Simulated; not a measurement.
# CAlH3, a composed functional: a self-consistent calculation at fixed positions

Program: an electronic-structure code (development build), plane waves with its own PAW datasets. The system is an isolated atom, molecule or cluster in a periodic box.

## Input

Lengths are in Å, energies in eV and positions fractional. Keys for the starting density, mixing and convergence are left out.

```yaml
crystal:
  lattice:
    - [14.915508, 0.0, 0.0]
    - [0.0, 12.760388, 0.0]
    - [0.0, 0.0, 15.097189]
  atoms:
    - { symbol: C, position: [0.45836625, 0.506947608, 0.454698844] }
    - { symbol: Al, position: [0.537957416, 0.504391, 0.537429442] }
    - { symbol: H, position: [0.474762002, 0.463544707, 0.391795494] }
    - { symbol: H, position: [0.396567822, 0.536455293, 0.461910635] }
    - { symbol: H, position: [0.603432178, 0.510949253, 0.608204506] }
kpoints:
  mp_grid: { grid: [1, 1, 1], shift: [0, 0, 0] }
magnetization:
  spin_polarized: false
scf:
  occupations: { method: fixed }
hamiltonian:
  pseudopotentials: { kind: paw }
  xc: { preset: r2scan0, exx: 0.129 }
basis:
  ecutwfc: 500
```

## Result

- Free energy: -835.9725 eV per cell, -167.1945 eV per atom (its zero depends on the PAW datasets)
- Valence electrons: 10
- k-points at the start of the run: 1
- Spin: not polarised

Electrons near each atom are the smooth valence density's integral over a sphere (radii in Å: C 1.06, Al 1.40, H 0.66). The spheres may overlap, only waves up to 11 Å⁻¹ are summed, and the values aren't ionic charges.

| Atom | Electrons |
|---|---|
| C 1 | 4.30 |
| Al 2 | 2.63 |
| H 3 | 0.81 |
| H 4 | 0.97 |
| H 5 | 0.73 |

Long-wave Fourier components of the smooth valence density, as its integral over the cell times exp(-iG·r), in electrons:

| h k l | d, Å | Re | Im |
|---|---|---|---|
| 0 0 1 | 15.097 | -8.98 | -0.81 |
| 1 0 0 | 14.915 | -9.06 | -0.65 |
| 0 1 0 | 12.760 | -9.47 | 0.33 |
| 1 0 1 | 10.611 | 7.09 | 1.61 |
| 1 0 -1 | 10.611 | 9.22 | -0.16 |
| 0 1 1 | 9.746 | 8.48 | 0.45 |
| 0 1 -1 | 9.746 | 8.53 | -1.11 |
| 1 1 0 | 9.696 | 8.59 | 0.36 |
| 1 -1 0 | 9.696 | 8.57 | 0.89 |
| 1 1 1 | 8.159 | -6.70 | -1.34 |
| 1 1 -1 | 8.159 | -8.80 | 0.46 |
| 1 -1 1 | 8.159 | -6.70 | -1.77 |
| 1 -1 -1 | 8.159 | -8.70 | -0.17 |
| 0 0 2 | 7.549 | 6.40 | 1.59 |

This state isn't known to be the ground state.
